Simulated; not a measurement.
# Al2F8K2, BLYP: a self-consistent calculation at fixed positions

Program: an electronic-structure code (development build), plane waves with its own PAW datasets. The cell is a crystal's, with a point defect. It was generated, and needn't be a real material.

## Input

Lengths are in Å, energies in eV and positions fractional. Keys for the starting density, mixing and convergence are left out.

```yaml
crystal:
  lattice:
    - [5.074127, -0.028576, -0.015013]
    - [-0.028576, 5.080634, 0.021712]
    - [-0.018329, 0.026508, 6.202613]
  atoms:
    - { symbol: Al, position: [0.016005, 0.996431, 0.980416] }
    - { symbol: F, position: [0.478348, 0.51675, 0.003283] }
    - { symbol: K, position: [0.538154, 0.016227, 0.499228] }
    - { symbol: K, position: [0.003822, 0.495851, 0.531271] }
    - { symbol: F, position: [0.262053, 0.254101, 0.998864] }
    - { symbol: Al, position: [0.763418, 0.314083, 0.017928] }
    - { symbol: F, position: [0.74861, 0.7699, 0.984893] }
    - { symbol: F, position: [0.211109, 0.731576, 0.027965] }
    - { symbol: F, position: [0.969325, 0.002469, 0.285752] }
    - { symbol: F, position: [0.474161, 0.510024, 0.710549] }
    - { symbol: F, position: [0.991646, 0.000597, 0.72757] }
    - { symbol: F, position: [0.50834, 0.509681, 0.288488] }
kpoints:
  mp_grid: { grid: [4, 4, 3], shift: [0.0, 0.5, 0.0] }
magnetization:
  spin_polarized: false
scf:
  occupations: { method: gaussian, width: 0.1565 }
  lower_state_search: "off"
hamiltonian:
  pseudopotentials: { kind: paw }
  xc: blyp
basis:
  ecutwfc: 420
```

## Result

- Free energy: -10652.6603 eV per cell, -887.7217 eV per atom (its zero depends on the PAW datasets)
- Energy extrapolated to zero smearing: -10652.6039 eV per cell
- Valence electrons: 80
- k-points at the start of the run: 24
- Spin: not polarised

Electrons near each atom are the smooth valence density's integral over a sphere (radii in Å: Al 1.40, F 0.96, K 1.40). The spheres may overlap, only waves up to 11 Å⁻¹ are summed, and the values aren't ionic charges.

| Atom | Electrons |
|---|---|
| Al 1 | 5.92 |
| F 2 | 6.74 |
| K 3 | 7.83 |
| K 4 | 7.82 |
| F 5 | 6.77 |
| Al 6 | 2.43 |
| F 7 | 6.78 |
| F 8 | 6.83 |
| F 9 | 6.72 |
| F 10 | 6.61 |
| F 11 | 6.84 |
| F 12 | 6.61 |

Long-wave Fourier components of the smooth valence density, as the integral over the cell of the density times exp(-iG·r), in electrons:

| h k l | d, Å | Re | Im |
|---|---|---|---|
| 0 0 1 | 6.202 | 9.67 | 0.93 |
| 0 1 0 | 5.080 | -5.34 | 5.62 |
| 1 0 0 | 5.074 | -3.38 | -3.49 |
| 0 1 1 | 3.947 | -4.15 | 5.66 |
| 1 0 -1 | 3.938 | -3.65 | -8.73 |
| 1 0 1 | 3.916 | -2.40 | -5.84 |
| 0 1 -1 | 3.914 | -5.01 | 7.05 |
| 1 -1 0 | 3.610 | 23.7 | 5.01 |
| 1 1 0 | 3.570 | 13.5 | 6.33 |
| 1 -1 -1 | 3.134 | 17.1 | -1.25 |
| 1 -1 1 | 3.107 | 15.8 | -0.02 |
| 0 0 2 | 3.101 | 12.6 | -2.07 |
| 1 1 1 | 3.097 | 5.62 | -1.32 |
| 1 1 -1 | 3.092 | 5.94 | 3.42 |

This state isn't known to be the ground state.
